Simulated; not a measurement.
# Ge2Y6C2, r2SCAN with spin-orbit coupling: a self-consistent calculation at fixed positions

Program: an electronic-structure code (development build), plane waves with its own PAW datasets. The cell is a known structure type with other elements put in, at an estimated volume. It was generated, and needn't be a real material.

## Input

Lengths are in Å, energies in eV and positions fractional. Keys for the starting density, mixing and convergence are left out.

```yaml
crystal:
  lattice:
    - [0.0, 6.454437, 0.0]
    - [6.454437, 0.0, 0.0]
    - [3.227218, 3.227218, -4.839628]
  atoms:
    - { symbol: Ge, position: [0.75, 0.25, 0.5] }
    - { symbol: Ge, position: [0.25, 0.75, 0.5] }
    - { symbol: "Y", position: [0.7, 0.2, 0.0] }
    - { symbol: "Y", position: [0.2, 0.3, 0.0] }
    - { symbol: "Y", position: [0.3, 0.8, 0.0] }
    - { symbol: "Y", position: [0.8, 0.7, 0.0] }
    - { symbol: C, position: [0.0, 0.0, 0.0] }
    - { symbol: C, position: [0.5, 0.5, 0.0] }
    - { symbol: "Y", position: [0.25, 0.25, 0.5] }
    - { symbol: "Y", position: [0.75, 0.75, 0.5] }
kpoints:
  mp_grid: { grid: [4, 4, 4], shift: [0.0, 0.0, 0.5] }
magnetization:
  noncollinear: true
  spin_orbit: true
scf:
  occupations: { method: fermi_dirac, width: 0.012 }
hamiltonian:
  pseudopotentials: { kind: paw_fr }
  xc: r2scan
basis:
  ecutwfc: 500
```

## Result

- Free energy: -32239.8624 eV per cell, -3223.9862 eV per atom (its zero depends on the PAW datasets)
- Energy extrapolated to zero smearing: -32239.8615 eV per cell
- Valence electrons: 102
- k-points at the start of the run: 11
- Spin: spinor wavefunctions, with every site's spin moment under 0.01 μB

Electrons near each atom are the smooth valence density's integral over a sphere (radii in Å: Ge 1.40, Y 1.40, C 1.06). The spheres may overlap, only waves up to 11 Å⁻¹ are summed, and the values aren't ionic charges.

| Atom | Electrons |
|---|---|
| Ge 1 | 12.99 |
| Ge 2 | 12.99 |
| Y 3 | 9.14 |
| Y 4 | 9.14 |
| Y 5 | 9.14 |
| Y 6 | 9.14 |
| C 7 | 3.97 |
| C 8 | 3.97 |
| Y 9 | 8.99 |
| Y 10 | 8.99 |

Long-wave Fourier components of the smooth valence density, as its integral over the cell times exp(-iG·r), in electrons:

| h k l | d, Å | Re | Im |
|---|---|---|---|
| 0 0 1 | 4.840 | -1.06 | 0.00 |
| 1 1 1 | 4.564 | -4.43 | 0.00 |
| 1 -1 0 | 4.564 | -4.43 | 0.00 |
| 1 1 2 | 3.320 | 12.4 | 0.00 |
| 1 1 0 | 3.320 | 12.4 | 0.00 |
| 1 -1 1 | 3.320 | 12.4 | 0.00 |
| 1 -1 -1 | 3.320 | 12.4 | 0.00 |
| 0 2 1 | 3.227 | 18.9 | 0.00 |
| 2 0 1 | 3.227 | 18.9 | 0.00 |
| 1 2 1 | 2.766 | 10.7 | 0.00 |
| 1 2 2 | 2.766 | 10.7 | 0.00 |
| 1 -2 0 | 2.766 | -10.7 | 0.00 |
| 1 -2 -1 | 2.766 | -10.7 | 0.00 |
| 2 1 1 | 2.766 | -10.7 | 0.00 |

This state isn't known to be the ground state.
